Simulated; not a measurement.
# BIn, r2SCAN: a self-consistent calculation at fixed positions

Program: an electronic-structure code (development build), plane waves with its own PAW datasets. The system is an isolated atom, molecule or cluster in a periodic box.

## Input

Lengths are in Å, energies in eV and positions fractional. Keys for the starting density, mixing and convergence are left out.

```yaml
crystal:
  lattice:
    - [11.856403, 0.0, 0.0]
    - [0.0, 12.300069, 0.0]
    - [0.0, 0.0, 10.165019]
  atoms:
    - { symbol: B, position: [0.797885, 0.092338, 0.644841] }
    - { symbol: In, position: [0.612351, 0.945042, 0.657612] }
kpoints:
  mp_grid: { grid: [1, 1, 1], shift: [0.0, 0.0, 0.0] }
magnetization:
  spin_polarized: false
scf:
  occupations: { method: fermi_dirac }
  lower_state_search: "off"
hamiltonian:
  pseudopotentials: { kind: paw }
  xc: r2scan
basis:
  ecutwfc: 500
```

## Result

- Free energy: -5760.7533 eV per cell, -2880.3766 eV per atom (its zero depends on the PAW datasets)
- Energy extrapolated to zero smearing: -5760.6172 eV per cell
- Valence electrons: 16
- k-points at the start of the run: 1
- Spin: not polarised

Electrons near each atom are the smooth valence density's integral over a sphere (radii in Å: B 1.15, In 1.40). The spheres may overlap, only waves up to 11 Å⁻¹ are summed, and the values aren't ionic charges.

| Atom | Electrons |
|---|---|
| B 1 | 1.94 |
| In 2 | 11.25 |

Long-wave Fourier components of the smooth valence density, as its integral over the cell times exp(-iG·r), in electrons:

| h k l | d, Å | Re | Im |
|---|---|---|---|
| 0 1 0 | 12.300 | 14.0 | 2.56 |
| 1 0 0 | 11.856 | -8.46 | 10.7 |
| 0 0 1 | 10.165 | -8.44 | 12.4 |
| 1 1 0 | 8.536 | -8.88 | 5.71 |
| 1 -1 0 | 8.536 | -6.67 | 13.0 |
| 0 1 1 | 7.836 | -9.56 | 9.72 |
| 0 1 -1 | 7.836 | -5.26 | -12.2 |
| 1 0 1 | 7.717 | -3.95 | -12.5 |
| 1 0 -1 | 7.717 | 12.7 | 1.08 |
| 1 1 1 | 6.537 | 0.09 | -10.3 |
| 1 1 -1 | 6.537 | 8.98 | 4.15 |
| 1 -1 1 | 6.537 | -6.64 | -12.1 |
| 1 -1 -1 | 6.537 | 13.7 | -1.64 |
| 0 2 0 | 6.150 | 9.38 | 4.81 |

This state isn't known to be the ground state.
